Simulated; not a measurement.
# NiO2K2Cl4, r2SCAN: a self-consistent calculation at fixed positions

Program: an electronic-structure code (development build), plane waves with its own PAW datasets. The cell is a known structure type with other elements put in, then strained and with its atoms displaced. It was generated, and needn't be a real material.

## Input

Lengths are in Å, energies in eV and positions fractional. Keys for the starting density, mixing and convergence are left out.

```yaml
crystal:
  lattice:
    - [-3.439717, 3.469768, 4.361535]
    - [3.562307, -3.575563, 4.543982]
    - [3.43008, 3.565926, -4.44605]
  atoms:
    - { symbol: Ni, position: [0.972368, 0.966027, 0.965785] }
    - { symbol: O, position: [0.191745, 0.204821, 0.989047] }
    - { symbol: O, position: [0.804687, 0.770691, 0.019717] }
    - { symbol: K, position: [0.764239, 0.242844, 0.521649] }
    - { symbol: K, position: [0.274458, 0.77732, 0.491929] }
    - { symbol: Cl, position: [0.240488, 0.251826, 0.454422] }
    - { symbol: Cl, position: [0.213275, 0.750245, 0.977343] }
    - { symbol: Cl, position: [0.77764, 0.740946, 0.540765] }
    - { symbol: Cl, position: [0.79363, 0.231187, 0.002236] }
kpoints:
  mp_grid: { grid: [4, 3, 4], shift: [0.5, 0.5, 0.5] }
magnetization:
  spin_polarized: false
scf:
  occupations: { method: fermi_dirac }
  lower_state_search: "off"
hamiltonian:
  pseudopotentials: { kind: paw }
  xc: r2scan
basis:
  ecutwfc: 500
```

## Result

- Free energy: -14403.5982 eV per cell, -1600.3998 eV per atom (its zero depends on the PAW datasets)
- Energy extrapolated to zero smearing: -14403.4362 eV per cell
- Valence electrons: 76
- k-points at the start of the run: 24
- Spin: not polarised

Electrons near each atom are the smooth valence density's integral over a sphere (radii in Å: Ni 1.38, O 0.95, K 1.40, Cl 1.28). The spheres may overlap, only waves up to 11 Å⁻¹ are summed, and the values aren't ionic charges.

| Atom | Electrons |
|---|---|
| Ni 1 | 18.16 |
| O 2 | 5.33 |
| O 3 | 5.36 |
| K 4 | 7.80 |
| K 5 | 7.80 |
| Cl 6 | 6.12 |
| Cl 7 | 6.16 |
| Cl 8 | 6.25 |
| Cl 9 | 6.17 |

Long-wave Fourier components of the smooth valence density, as its integral over the cell times exp(-iG·r), in electrons:

| h k l | d, Å | Re | Im |
|---|---|---|---|
| 0 1 -1 | 5.584 | 19.5 | 0.23 |
| 0 1 0 | 5.573 | 19.9 | 3.52 |
| 1 0 0 | 5.456 | 23.4 | 2.72 |
| 1 0 -1 | 5.425 | 24.4 | -0.97 |
| 1 -1 0 | 4.964 | 13.2 | -0.56 |
| 0 0 1 | 4.953 | 12.8 | 4.23 |
| 1 1 -1 | 4.450 | 13.3 | 2.60 |
| 1 -1 1 | 3.517 | 19.0 | 1.11 |
| 1 -1 -1 | 3.495 | 18.3 | -2.19 |
| 0 2 -1 | 3.376 | 15.1 | 0.26 |
| 1 1 0 | 3.315 | 15.5 | 3.20 |
| 1 1 -2 | 3.306 | 16.3 | -3.17 |
| 2 0 -1 | 3.255 | 17.2 | -0.90 |
| 1 -2 1 | 2.997 | 15.7 | -0.59 |

This state isn't known to be the ground state.
